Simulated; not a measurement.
# S16Li8Nb8, r2SCAN: a self-consistent calculation at fixed positions

Program: an electronic-structure code (development build), plane waves with its own PAW datasets. The cell is a slab in vacuum. It was generated, and needn't be a real material.

## Input

Lengths are in Å, energies in eV and positions fractional. Keys for the starting density, mixing and convergence are left out.

```yaml
crystal:
  lattice:
    - [3.341454, 0.0, 0.0]
    - [-0.596538, 12.880468, 0.0]
    - [0.0, 0.0, 28.01994172]
  atoms:
    - { symbol: S, position: [0.420489, 0.113048, 0.30335538] }
    - { symbol: S, position: [0.879769, 0.130245, 0.41295139] }
    - { symbol: S, position: [0.443095, 0.143268, 0.51469022] }
    - { symbol: S, position: [0.864654, 0.128064, 0.62486764] }
    - { symbol: S, position: [0.958204, 0.646865, 0.33403146] }
    - { symbol: S, position: [0.411241, 0.635551, 0.45756879] }
    - { symbol: S, position: [0.98241, 0.633918, 0.54642731] }
    - { symbol: S, position: [0.407704, 0.643424, 0.65743552] }
    - { symbol: S, position: [0.482524, 0.381252, 0.30641148] }
    - { symbol: S, position: [0.918028, 0.364862, 0.4091213] }
    - { symbol: S, position: [0.456153, 0.390275, 0.51232843] }
    - { symbol: S, position: [0.887292, 0.358162, 0.61926012] }
    - { symbol: S, position: [0.936821, 0.869761, 0.33449408] }
    - { symbol: S, position: [0.453379, 0.860753, 0.44736606] }
    - { symbol: S, position: [0.957607, 0.888528, 0.54895881] }
    - { symbol: S, position: [0.40074, 0.858735, 0.65567948] }
    - { symbol: Li, position: [0.385865, 0.994867, 0.37877651] }
    - { symbol: Li, position: [0.943973, 0.991586, 0.48866912] }
    - { symbol: Li, position: [0.40062, 0.996984, 0.58412238] }
    - { symbol: Li, position: [0.819306, 0.00589, 0.69146431] }
    - { symbol: Li, position: [0.412728, 0.504734, 0.38195435] }
    - { symbol: Li, position: [0.93812, 0.496529, 0.4800815] }
    - { symbol: Li, position: [0.480035, 0.484815, 0.58709953] }
    - { symbol: Li, position: [0.969981, 0.516827, 0.69158015] }
    - { symbol: Nb, position: [0.45707, 0.254729, 0.38963001] }
    - { symbol: Nb, position: [0.970068, 0.257367, 0.48055298] }
    - { symbol: Nb, position: [0.429093, 0.255935, 0.57928368] }
    - { symbol: Nb, position: [0.961096, 0.246949, 0.69664462] }
    - { symbol: Nb, position: [0.382016, 0.74385, 0.37839431] }
    - { symbol: Nb, position: [0.899715, 0.745993, 0.48418827] }
    - { symbol: Nb, position: [0.401197, 0.755032, 0.58997855] }
    - { symbol: Nb, position: [0.941217, 0.722795, 0.69530251] }
kpoints:
  mp_grid: { grid: [5, 2, 1], shift: [0.0, 0.0, 0.0] }
magnetization:
  spin_polarized: false
scf:
  occupations: { method: fermi_dirac }
  lower_state_search: "off"
hamiltonian:
  pseudopotentials: { kind: paw }
  xc: r2scan
efield:
  axis: 3
  dipole_correction: true
basis:
  ecutwfc: 500
```

## Result

- Free energy: -52666.4355 eV per cell, -1645.8261 eV per atom (its zero depends on the PAW datasets)
- Energy extrapolated to zero smearing: -52666.1693 eV per cell
- Valence electrons: 224
- k-points at the start of the run: 6
- Spin: not polarised

Electrons near each atom are the smooth valence density's integral over a sphere (radii in Å: S 1.32, Li 1.40, Nb 1.40). The spheres may overlap, only waves up to 11 Å⁻¹ are summed, and the values aren't ionic charges.

| Atom | Electrons |
|---|---|
| S 1 | 4.86 |
| S 2 | 5.63 |
| S 3 | 5.71 |
| S 4 | 5.43 |
| S 5 | 5.41 |
| S 6 | 5.75 |
| S 7 | 5.64 |
| S 8 | 5.97 |
| S 9 | 4.91 |
| S 10 | 5.91 |
| S 11 | 5.57 |
| S 12 | 5.62 |
| S 13 | 5.23 |
| S 14 | 5.62 |
| S 15 | 5.53 |
| S 16 | 5.58 |
| Li 17 | 2.75 |
| Li 18 | 2.95 |
| Li 19 | 2.94 |
| Li 20 | 2.54 |
| Li 21 | 2.65 |
| Li 22 | 3.09 |
| Li 23 | 2.81 |
| Li 24 | 2.65 |
| Nb 25 | 11.73 |
| Nb 26 | 11.59 |
| Nb 27 | 11.55 |
| Nb 28 | 10.99 |
| Nb 29 | 11.39 |
| Nb 30 | 11.81 |
| Nb 31 | 11.52 |
| Nb 32 | 11.62 |

Long-wave Fourier components of the smooth valence density, as the integral over the cell of the density times exp(-iG·r), in electrons:

| h k l | d, Å | Re | Im |
|---|---|---|---|
| 0 0 1 | 28.020 | -163 | 12.6 |
| 0 0 2 | 14.010 | 41.2 | -5.83 |
| 0 1 0 | 12.880 | -2.89 | 1.58 |
| 0 1 1 | 11.703 | -2.74 | -1.65 |
| 0 1 -1 | 11.703 | 6.84 | 0.79 |
| 0 1 2 | 9.482 | 2.83 | -3.11 |
| 0 1 -2 | 9.482 | -4.29 | -2.73 |
| 0 0 3 | 9.340 | 30.9 | -10.9 |
| 0 1 3 | 7.561 | 1.49 | 8.56 |
| 0 1 -3 | 7.561 | 0.03 | 3.28 |
| 0 0 4 | 7.005 | -21.2 | 13.4 |
| 0 2 0 | 6.440 | -73.5 | -2.02 |
| 0 2 1 | 6.277 | 58.1 | -13.2 |
| 0 2 -1 | 6.277 | 49.5 | 11.1 |

This state isn't known to be the ground state.
